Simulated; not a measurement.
# YbZn, a composed functional: a self-consistent calculation at fixed positions

Program: an electronic-structure code (development build), plane waves with its own PAW datasets. The cell is a crystal's, with a point defect. It was generated, and needn't be a real material.

## Input

Lengths are in Å, energies in eV and positions fractional. Keys for the starting density, mixing and convergence are left out.

```yaml
crystal:
  lattice:
    - [3.423921, -0.03653, 0.023026]
    - [-0.03653, 3.279329, 0.076343]
    - [0.023026, 0.076343, 3.274637]
  atoms:
    - { symbol: Yb, position: [0.557662, 0.500713, 0.502798] }
    - { symbol: Zn, position: [0.011576, 0.948844, 0.960131] }
kpoints:
  mp_grid: { grid: [5, 6, 6], shift: [0.0, 0.5, 0.5] }
magnetization:
  spin_polarized: false
scf:
  occupations: { method: gaussian, width: 0.0149 }
  lower_state_search: standard
hamiltonian:
  pseudopotentials: { kind: paw }
  xc: { exchange: r2scan, correlation: pbe }
basis:
  ecutwfc: 500
```

## Result

- Free energy: -17128.7124 eV per cell, -8564.3562 eV per atom (its zero depends on the PAW datasets)
- Energy extrapolated to zero smearing: -17128.7123 eV per cell
- Valence electrons: 36
- k-points at the start of the run: 90
- Spin: not polarised

Electrons near each atom are the smooth valence density's integral over a sphere (radii in Å: Yb 1.40, Zn 1.40). The spheres may overlap, only waves up to 11 Å⁻¹ are summed, and the values aren't ionic charges.

| Atom | Electrons |
|---|---|
| Yb 1 | 22.25 |
| Zn 2 | 11.53 |

Long-wave Fourier components of the smooth valence density, as its integral over the cell times exp(-iG·r), in electrons:

| h k l | d, Å | Re | Im |
|---|---|---|---|
| 1 0 0 | 3.423 | -7.45 | 5.62 |
| 0 1 0 | 3.276 | -8.83 | 2.91 |
| 0 0 1 | 3.272 | -8.64 | 2.52 |
| 1 -1 0 | 2.394 | 19.9 | -7.71 |
| 1 0 1 | 2.382 | 20.1 | -3.89 |
| 0 1 1 | 2.371 | 20.0 | 3.63 |
| 1 0 -1 | 2.348 | 19.8 | -6.95 |
| 1 1 0 | 2.341 | 19.8 | -3.17 |
| 0 1 -1 | 2.263 | 20.4 | 0.68 |
| 1 -1 -1 | 1.954 | -6.09 | 0.19 |
| 1 1 1 | 1.944 | -5.41 | 7.31 |
| 1 -1 1 | 1.910 | -4.61 | 3.31 |
| 1 1 -1 | 1.866 | -4.48 | 3.78 |
| 2 0 0 | 1.712 | 12.8 | -7.30 |

This state isn't known to be the ground state.
